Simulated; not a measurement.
# O4Na2Cu2, PBE +U with spin-orbit coupling: a self-consistent calculation at fixed positions

Program: an electronic-structure code (development build), plane waves with its own PAW datasets. The cell matches entry 1527508 of the Crystallography Open Database, at 0.980 times its volume per atom.

## Input

Lengths are in Å, energies in eV and positions fractional. Keys for the starting density, mixing and convergence are left out.

```yaml
crystal:
  lattice:
    - [1.36344195, -0.03334796, 3.15583785]
    - [-4.09509411, 5.2114214, 0.0]
    - [4.0962067, 0.03334796, -3.15583785]
  atoms:
    - { symbol: O, position: [0.3625, 0.23, 0.4425] }
    - { symbol: O, position: [0.8625, 0.23, 0.9425] }
    - { symbol: O, position: [0.1375, 0.77, 0.0575] }
    - { symbol: O, position: [0.6375, 0.77, 0.5575] }
    - { symbol: Na, position: [0.0, 0.5, 0.5] }
    - { symbol: Na, position: [0.5, 0.5, 0.0] }
    - { symbol: Cu, position: [0.0, 0.0, 0.0], spin: 1, spin_axis: [0.79215, 0.00645, -0.61029] }
    - { symbol: Cu, position: [0.5, 0.0, 0.5], spin: 1, spin_axis: [0.79215, 0.00645, -0.61029] }
kpoints:
  mp_grid: { grid: [6, 4, 5], shift: [0.5, 0.5, 0.5] }
magnetization:
  noncollinear: true
  spin_orbit: true
scf:
  occupations: { method: methfessel_paxton, width: 0.0938 }
hamiltonian:
  pseudopotentials: { kind: paw_fr }
  xc: pbe
  hubbard:
    projectors: all-electron-ortho-atomic
    sites: [{ species: Cu, l: d, u_eff: 5.78 }]
basis:
  ecutwfc: 420
```

## Result

- Free energy: -18488.5509 eV per cell, -2311.0689 eV per atom (its zero depends on the PAW datasets)
- Energy extrapolated to zero smearing: -18488.5509 eV per cell
- Valence electrons: 80
- k-points at the start of the run: 60
- Spin: spinor wavefunctions, with every site's spin moment under 0.01 μB

Electrons near each atom are the smooth valence density's integral over a sphere (radii in Å: O 0.95, Na 1.40, Cu 1.40). The spheres may overlap, only waves up to 11 Å⁻¹ are summed, and the values aren't ionic charges.

| Atom | Electrons |
|---|---|
| O 1 | 5.64 |
| O 2 | 5.64 |
| O 3 | 5.64 |
| O 4 | 5.64 |
| Na 5 | 8.49 |
| Na 6 | 8.49 |
| Cu 7 | 19.85 |
| Cu 8 | 19.85 |

Eigenvalues of the Hubbard occupation matrices (spin and orbital together):

- Cu 7 3d: 0.66 0.66 0.98 0.98 1.00 1.00 1.00 1.00 1.00 1.00
- Cu 8 3d: 0.66 0.66 0.98 0.98 1.00 1.00 1.00 1.00 1.00 1.00

Long-wave Fourier components of the smooth valence density, as its integral over the cell times exp(-iG·r), in electrons:

| h k l | d, Å | Re | Im |
|---|---|---|---|
| 0 1 0 | 5.211 | 21.1 | 0.00 |
| 1 0 -1 | 3.156 | 31.8 | 0.00 |
| 1 -1 -1 | 2.712 | 34.0 | 0.00 |
| 1 1 -1 | 2.687 | 49.5 | 0.00 |
| 0 2 0 | 2.606 | 23.7 | 0.00 |
| 0 1 -2 | 2.439 | 5.30 | 0.00 |
| 1 -2 1 | 2.438 | 5.30 | 0.00 |
| 0 2 -2 | 2.434 | 24.6 | 0.00 |
| 1 -1 1 | 2.433 | 24.6 | 0.00 |
| 0 0 2 | 2.036 | 43.3 | 0.00 |
| 1 -3 1 | 2.036 | 43.3 | 0.00 |
| 0 3 -2 | 2.028 | 16.4 | 0.00 |
| 1 0 1 | 2.028 | 16.4 | 0.00 |
| 1 -2 -1 | 2.020 | 0.46 | 0.00 |

This state isn't known to be the ground state.
